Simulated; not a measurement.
# Ir2As4, r2SCAN: a self-consistent calculation at fixed positions

Program: an electronic-structure code (development build), plane waves with its own PAW datasets. The cell is a known structure type with other elements put in, at an estimated volume. It was generated, and needn't be a real material.

## Input

Lengths are in Å, energies in eV and positions fractional. Keys for the starting density, mixing and convergence are left out.

```yaml
crystal:
  lattice:
    - [5.52693812, 0.0, 0.0]
    - [0.0, 6.19477917, 0.0]
    - [0.0, 0.0, 3.02963904]
  atoms:
    - { symbol: Ir, position: [0.0, 0.0, 0.0] }
    - { symbol: Ir, position: [0.5, 0.5, 0.5] }
    - { symbol: As, position: [0.1875, 0.3579, 0.0027] }
    - { symbol: As, position: [0.8125, 0.6421, 0.0027] }
    - { symbol: As, position: [0.3125, 0.8579, 0.5027] }
    - { symbol: As, position: [0.6875, 0.1421, 0.5027] }
kpoints:
  mp_grid: { grid: [3, 3, 6], shift: [0.5, 0.5, 0.0] }
magnetization:
  spin_polarized: false
scf:
  occupations: { method: methfessel_paxton, width: 0.0694 }
  lower_state_search: "off"
hamiltonian:
  pseudopotentials: { kind: paw }
  xc: r2scan
basis:
  ecutwfc: 500
```

## Result

- Free energy: -43357.5181 eV per cell, -7226.2530 eV per atom (its zero depends on the PAW datasets)
- Energy extrapolated to zero smearing: -43357.5170 eV per cell
- Valence electrons: 94
- k-points at the start of the run: 16
- Spin: not polarised

Electrons near each atom are the smooth valence density's integral over a sphere (radii in Å: Ir 1.40, As 1.40). The spheres may overlap, only waves up to 11 Å⁻¹ are summed, and the values aren't ionic charges.

| Atom | Electrons |
|---|---|
| Ir 1 | 16.35 |
| Ir 2 | 16.35 |
| As 3 | 14.29 |
| As 4 | 14.29 |
| As 5 | 14.29 |
| As 6 | 14.29 |

Long-wave Fourier components of the smooth valence density, as the integral over the cell of the density times exp(-iG·r), in electrons:

| h k l | d, Å | Re | Im |
|---|---|---|---|
| 1 1 0 | 4.124 | 13.9 | 0.00 |
| 1 -1 0 | 4.124 | 13.9 | 0.00 |
| 0 2 0 | 3.097 | 11.9 | 0.00 |
| 2 0 0 | 2.764 | -8.44 | 0.00 |
| 0 1 1 | 2.722 | -5.55 | 0.40 |
| 0 1 -1 | 2.722 | -5.55 | -0.40 |
| 1 2 0 | 2.702 | 33.5 | 0.00 |
| 1 -2 0 | 2.702 | -33.5 | 0.00 |
| 1 0 1 | 2.657 | 31.7 | -0.24 |
| 1 0 -1 | 2.657 | 31.7 | 0.24 |
| 2 1 0 | 2.524 | -19.5 | 0.00 |
| 2 -1 0 | 2.524 | 19.5 | 0.00 |
| 1 1 1 | 2.442 | -24.7 | 0.42 |
| 1 1 -1 | 2.442 | -24.7 | -0.42 |

This state isn't known to be the ground state.
